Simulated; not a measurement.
# K2Al2Si2O8, PBE: a self-consistent calculation at fixed positions

Program: an electronic-structure code (development build), plane waves with its own PAW datasets. The cell is disordered. It was generated, and needn't be a real material.

## Input

Lengths are in Å, energies in eV and positions fractional. Keys for the starting density, mixing and convergence are left out.

```yaml
crystal:
  lattice:
    - [6.29827, -0.255433, 0.446696]
    - [-0.078652, 5.84184, -0.778504]
    - [-0.358479, 0.894124, 5.541906]
  atoms:
    - { symbol: K, position: [0.137769, 0.371112, 0.920835] }
    - { symbol: K, position: [0.320209, 0.023103, 0.434702] }
    - { symbol: Al, position: [0.633927, 0.78674, 0.091091] }
    - { symbol: Al, position: [0.781711, 0.139696, 0.612174] }
    - { symbol: Si, position: [0.234807, 0.521877, 0.416493] }
    - { symbol: Si, position: [0.611806, 0.455608, 0.384473] }
    - { symbol: O, position: [0.710398, 0.50546, 0.748238] }
    - { symbol: O, position: [0.99489, 0.797386, 0.04792] }
    - { symbol: O, position: [0.323512, 0.816673, 0.899651] }
    - { symbol: O, position: [0.472792, 0.093607, 0.972296] }
    - { symbol: O, position: [0.90556, 0.834764, 0.448699] }
    - { symbol: O, position: [0.918886, 0.093892, 0.253555] }
    - { symbol: O, position: [0.924377, 0.573596, 0.278465] }
    - { symbol: O, position: [0.83804, 0.79746, 0.768382] }
kpoints:
  mp_grid: { grid: [3, 3, 3], shift: [0.5, 0.0, 0.0] }
magnetization:
  spin_polarized: false
scf:
  occupations: { method: fermi_dirac }
hamiltonian:
  pseudopotentials: { kind: paw }
  xc: pbe
basis:
  ecutwfc: 420
```

## Result

- Free energy: -9938.6220 eV per cell, -709.9016 eV per atom (its zero depends on the PAW datasets)
- Energy extrapolated to zero smearing: -9938.5072 eV per cell
- Valence electrons: 80
- k-points at the start of the run: 14
- Spin: not polarised

Electrons near each atom are the smooth valence density's integral over a sphere (radii in Å: K 1.40, Al 1.40, Si 1.40, O 0.95). The spheres may overlap, only waves up to 11 Å⁻¹ are summed, and the values aren't ionic charges.

| Atom | Electrons |
|---|---|
| K 1 | 7.90 |
| K 2 | 7.95 |
| Al 3 | 1.84 |
| Al 4 | 1.85 |
| Si 5 | 2.96 |
| Si 6 | 3.24 |
| O 7 | 5.41 |
| O 8 | 5.32 |
| O 9 | 5.34 |
| O 10 | 5.37 |
| O 11 | 5.37 |
| O 12 | 5.38 |
| O 13 | 5.46 |
| O 14 | 5.39 |

Long-wave Fourier components of the smooth valence density, as the integral over the cell of the density times exp(-iG·r), in electrons:

| h k l | d, Å | Re | Im |
|---|---|---|---|
| 1 0 0 | 6.307 | 12.3 | 2.43 |
| 0 1 0 | 5.880 | 5.40 | 10.3 |
| 0 0 1 | 5.623 | 5.04 | -1.50 |
| 1 -1 0 | 4.442 | 2.42 | -13.9 |
| 1 0 1 | 4.200 | -1.22 | -13.6 |
| 1 0 -1 | 4.194 | 0.83 | 2.58 |
| 1 1 0 | 4.172 | -10.4 | 2.54 |
| 0 1 1 | 4.122 | -3.52 | -4.65 |
| 0 1 -1 | 4.008 | 1.48 | 5.06 |
| 1 -1 -1 | 3.521 | -6.38 | 3.67 |
| 1 -1 1 | 3.452 | -6.58 | 5.88 |
| 1 1 1 | 3.385 | -0.94 | -0.39 |
| 1 1 -1 | 3.317 | -7.01 | 5.54 |
| 2 0 0 | 3.153 | 1.16 | 16.1 |

This state isn't known to be the ground state.
